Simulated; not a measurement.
# Mn2O6Ba2, PBE: a self-consistent calculation at fixed positions

Program: an electronic-structure code (development build), plane waves with its own PAW datasets. The cell is a known structure type with other elements put in, at an estimated volume. It was generated, and needn't be a real material.

## Input

Lengths are in Å, energies in eV and positions fractional. Keys for the starting density, mixing and convergence are left out.

```yaml
crystal:
  lattice:
    - [3.83179325, 0.0, 0.0]
    - [0.0, 3.83179325, 0.0]
    - [0.0, 0.0, 7.6635865]
  atoms:
    - { symbol: Mn, position: [0.0, 0.0, 0.0], spin: 3.0 }
    - { symbol: Mn, position: [0.0, 0.0, 0.5], spin: -3.0 }
    - { symbol: O, position: [0.5, 0.0, 0.0] }
    - { symbol: O, position: [0.5, 0.0, 0.5] }
    - { symbol: O, position: [0.0, 0.5, 0.0] }
    - { symbol: O, position: [0.0, 0.5, 0.5] }
    - { symbol: O, position: [0.0, 0.0, 0.25] }
    - { symbol: O, position: [0.0, 0.0, 0.75] }
    - { symbol: Ba, position: [0.5, 0.5, 0.25] }
    - { symbol: Ba, position: [0.5, 0.5, 0.75] }
kpoints:
  mp_grid: { grid: [5, 5, 3], shift: [0.0, 0.0, 0.0] }
magnetization:
  spin_polarized: true
scf:
  occupations: { method: gaussian, width: 0.0119 }
hamiltonian:
  pseudopotentials: { kind: paw }
  xc: pbe
basis:
  ecutwfc: 420
```

## Result

- Free energy: -23107.5779 eV per cell, -2310.7578 eV per atom (its zero depends on the PAW datasets)
- Energy extrapolated to zero smearing: -23107.5776 eV per cell
- Valence electrons: 86
- k-points at the start of the run: 12
- Spin: collinear
- Total spin moment of the cell: about 0.0 μB

Electrons near each atom are the smooth valence density's integral over a sphere (radii in Å: Mn 1.40, O 0.95, Ba 1.40). The spheres may overlap, only waves up to 11 Å⁻¹ are summed, and the values aren't ionic charges. The spin moments are the program's own, from other spheres that don't overlap.

| Atom | Electrons | Spin moment, μB |
|---|---|---|
| Mn 1 | 15.69 | 2.24 |
| Mn 2 | 15.69 | -2.24 |
| O 3 | 5.72 | 0.10 |
| O 4 | 5.72 | -0.10 |
| O 5 | 5.72 | 0.10 |
| O 6 | 5.72 | -0.10 |
| O 7 | 5.71 | 0.00 |
| O 8 | 5.71 | 0.00 |
| Ba 9 | 7.54 | 0.00 |
| Ba 10 | 7.54 | 0.00 |

Long-wave Fourier components of the smooth valence density, as the integral over the cell of the density times exp(-iG·r), in electrons:

| h k l | d, Å | Re | Im |
|---|---|---|---|
| 0 0 2 | 3.832 | 23.1 | 0.00 |
| 0 1 0 | 3.832 | 23.0 | 0.00 |
| 1 0 0 | 3.832 | 23.0 | 0.00 |
| 0 1 2 | 2.709 | 16.3 | 0.00 |
| 0 1 -2 | 2.709 | 16.3 | 0.00 |
| 1 0 2 | 2.709 | 16.3 | 0.00 |
| 1 0 -2 | 2.709 | 16.3 | 0.00 |
| 1 1 0 | 2.709 | 16.3 | 0.00 |
| 1 -1 0 | 2.709 | 16.3 | 0.00 |
| 1 1 2 | 2.212 | -7.36 | 0.00 |
| 1 1 -2 | 2.212 | -7.36 | 0.00 |
| 1 -1 2 | 2.212 | -7.36 | 0.00 |
| 1 -1 -2 | 2.212 | -7.36 | 0.00 |
| 0 0 4 | 1.916 | 32.6 | 0.00 |

This state isn't known to be the ground state.
